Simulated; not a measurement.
# Au4Sr2O8, PBE: a self-consistent calculation at fixed positions

Program: an electronic-structure code (development build), plane waves with its own PAW datasets. The cell is strained, with displaced atoms. It was generated, and needn't be a real material.

## Input

Lengths are in Å, energies in eV and positions fractional. Keys for the starting density, mixing and convergence are left out.

```yaml
crystal:
  lattice:
    - [0.038684, 6.13417, -0.057376]
    - [6.171893, 0.038684, 0.115425]
    - [3.010347, 3.133621, -4.94463]
  atoms:
    - { symbol: Au, position: [0.496287, 0.477006, 0.029238] }
    - { symbol: Au, position: [0.996284, 0.51051, 0.501669] }
    - { symbol: Au, position: [0.992666, 0.492038, 0.998643] }
    - { symbol: Au, position: [0.977926, 0.023826, 0.509005] }
    - { symbol: Sr, position: [0.317415, 0.126742, 0.797094] }
    - { symbol: Sr, position: [0.650303, 0.859362, 0.269067] }
    - { symbol: O, position: [0.36832, 0.490396, 0.31798] }
    - { symbol: O, position: [0.971264, 0.271132, 0.865144] }
    - { symbol: O, position: [0.841762, 0.209216, 0.322859] }
    - { symbol: O, position: [0.683347, 0.856134, 0.89268] }
    - { symbol: O, position: [0.641253, 0.503408, 0.691245] }
    - { symbol: O, position: [0.07314, 0.72767, 0.091569] }
    - { symbol: O, position: [0.224784, 0.770301, 0.642189] }
    - { symbol: O, position: [0.32516, 0.155833, 0.151566] }
kpoints:
  mp_grid: { grid: [4, 4, 4], shift: [0.0, 0.0, 0.0] }
magnetization:
  spin_polarized: false
scf:
  occupations: { method: fermi_dirac, width: 0.042 }
  lower_state_search: "off"
hamiltonian:
  pseudopotentials: { kind: paw }
  xc: pbe
basis:
  ecutwfc: 420
```

## Result

- Free energy: -64214.8042 eV per cell, -4586.7717 eV per atom (its zero depends on the PAW datasets)
- Energy extrapolated to zero smearing: -64214.8042 eV per cell
- Valence electrons: 144
- k-points at the start of the run: 36
- Spin: not polarised

Electrons near each atom are the smooth valence density's integral over a sphere (radii in Å: Au 1.40, Sr 1.40, O 0.95). The spheres may overlap, only waves up to 11 Å⁻¹ are summed, and the values aren't ionic charges.

| Atom | Electrons |
|---|---|
| Au 1 | 19.08 |
| Au 2 | 18.16 |
| Au 3 | 18.80 |
| Au 4 | 18.38 |
| Sr 5 | 8.23 |
| Sr 6 | 8.13 |
| O 7 | 5.92 |
| O 8 | 5.72 |
| O 9 | 5.94 |
| O 10 | 5.62 |
| O 11 | 5.82 |
| O 12 | 5.67 |
| O 13 | 5.64 |
| O 14 | 5.73 |

Long-wave Fourier components of the smooth valence density, as the integral over the cell of the density times exp(-iG·r), in electrons:

| h k l | d, Å | Re | Im |
|---|---|---|---|
| 0 1 0 | 5.333 | -25.8 | -4.21 |
| 1 0 1 | 5.265 | -22.6 | 2.01 |
| 1 0 0 | 5.175 | 26.3 | 0.23 |
| 0 1 1 | 5.154 | -21.8 | -0.81 |
| 0 0 1 | 4.970 | 6.50 | -2.27 |
| 1 1 1 | 4.378 | -0.57 | 0.15 |
| 1 -1 0 | 4.321 | 2.37 | 4.15 |
| 1 -1 1 | 3.328 | 10.4 | -8.43 |
| 1 1 0 | 3.307 | -2.63 | -1.24 |
| 1 1 2 | 3.264 | 6.04 | -5.24 |
| 1 -1 -1 | 3.198 | -5.76 | -3.62 |
| 0 2 1 | 3.084 | -7.00 | 8.08 |
| 2 0 1 | 3.067 | 11.3 | -7.29 |
| 0 1 -1 | 2.966 | -16.0 | -3.65 |

This state isn't known to be the ground state.
